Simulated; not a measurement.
# Hg2Tl4S8, PBE: a self-consistent calculation at fixed positions

Program: an electronic-structure code (development build), plane waves with its own PAW datasets. The cell is a known structure type with other elements put in, then strained and with its atoms displaced. It was generated, and needn't be a real material.

## Input

Lengths are in Å, energies in eV and positions fractional. Keys for the starting density, mixing and convergence are left out.

```yaml
crystal:
  lattice:
    - [-0.041981, 3.981031, 0.044499]
    - [7.088997, -2.063775, 0.046557]
    - [-0.598509, 1.860215, -12.411349]
  atoms:
    - { symbol: Hg, position: [0.961067, 0.007179, 0.004499] }
    - { symbol: Hg, position: [0.012397, 0.470003, 0.490475] }
    - { symbol: Tl, position: [0.318086, 0.069919, 0.628971] }
    - { symbol: Tl, position: [0.762381, 0.896216, 0.369856] }
    - { symbol: Tl, position: [0.339512, 0.572024, 0.863055] }
    - { symbol: Tl, position: [0.700538, 0.430485, 0.125195] }
    - { symbol: S, position: [0.672616, 0.325078, 0.94516] }
    - { symbol: S, position: [0.326829, 0.660699, 0.076733] }
    - { symbol: S, position: [0.036598, 0.84382, 0.853423] }
    - { symbol: S, position: [0.981206, 0.142496, 0.174412] }
    - { symbol: S, position: [0.630477, 0.803763, 0.572163] }
    - { symbol: S, position: [0.420165, 0.190044, 0.416304] }
    - { symbol: S, position: [0.862136, 0.358662, 0.669696] }
    - { symbol: S, position: [0.170791, 0.685426, 0.332596] }
kpoints:
  mp_grid: { grid: [5, 3, 2], shift: [0.0, 0.5, 0.5] }
magnetization:
  spin_polarized: false
scf:
  occupations: { method: fermi_dirac }
  lower_state_search: "off"
hamiltonian:
  pseudopotentials: { kind: paw }
  xc: pbe
basis:
  ecutwfc: 420
```

## Result

- Free energy: -80617.9072 eV per cell, -5758.4219 eV per atom (its zero depends on the PAW datasets)
- Energy extrapolated to zero smearing: -80617.8331 eV per cell
- Valence electrons: 140
- k-points at the start of the run: 15
- Spin: not polarised

Electrons near each atom are the smooth valence density's integral over a sphere (radii in Å: Hg 1.40, Tl 1.40, S 1.32). The spheres may overlap, only waves up to 11 Å⁻¹ are summed, and the values aren't ionic charges.

| Atom | Electrons |
|---|---|
| Hg 1 | 18.83 |
| Hg 2 | 18.52 |
| Tl 3 | 11.15 |
| Tl 4 | 11.26 |
| Tl 5 | 11.15 |
| Tl 6 | 11.30 |
| S 7 | 5.30 |
| S 8 | 5.21 |
| S 9 | 5.41 |
| S 10 | 5.27 |
| S 11 | 5.17 |
| S 12 | 5.13 |
| S 13 | 5.19 |
| S 14 | 5.29 |

Long-wave Fourier components of the smooth valence density, as its integral over the cell times exp(-iG·r), in electrons:

| h k l | d, Å | Re | Im |
|---|---|---|---|
| 0 0 1 | 12.425 | 0.68 | -2.72 |
| 0 1 0 | 7.056 | -1.55 | -1.20 |
| 0 1 -1 | 6.290 | 6.09 | 1.16 |
| 0 0 2 | 6.213 | 35.1 | 1.23 |
| 0 1 1 | 5.992 | 7.55 | 0.27 |
| 0 1 -2 | 4.799 | 18.0 | -2.30 |
| 0 1 2 | 4.537 | -18.1 | -5.92 |
| 0 0 3 | 4.142 | 1.88 | -4.16 |
| 1 -1 0 | 3.811 | -0.32 | 5.10 |
| 1 -1 1 | 3.803 | 26.8 | -1.01 |
| 1 0 0 | 3.785 | 20.9 | 4.05 |
| 1 0 1 | 3.744 | 14.4 | -0.51 |
| 0 1 -3 | 3.663 | 42.7 | -3.61 |
| 0 2 0 | 3.528 | 30.9 | 5.49 |

This state isn't known to be the ground state.
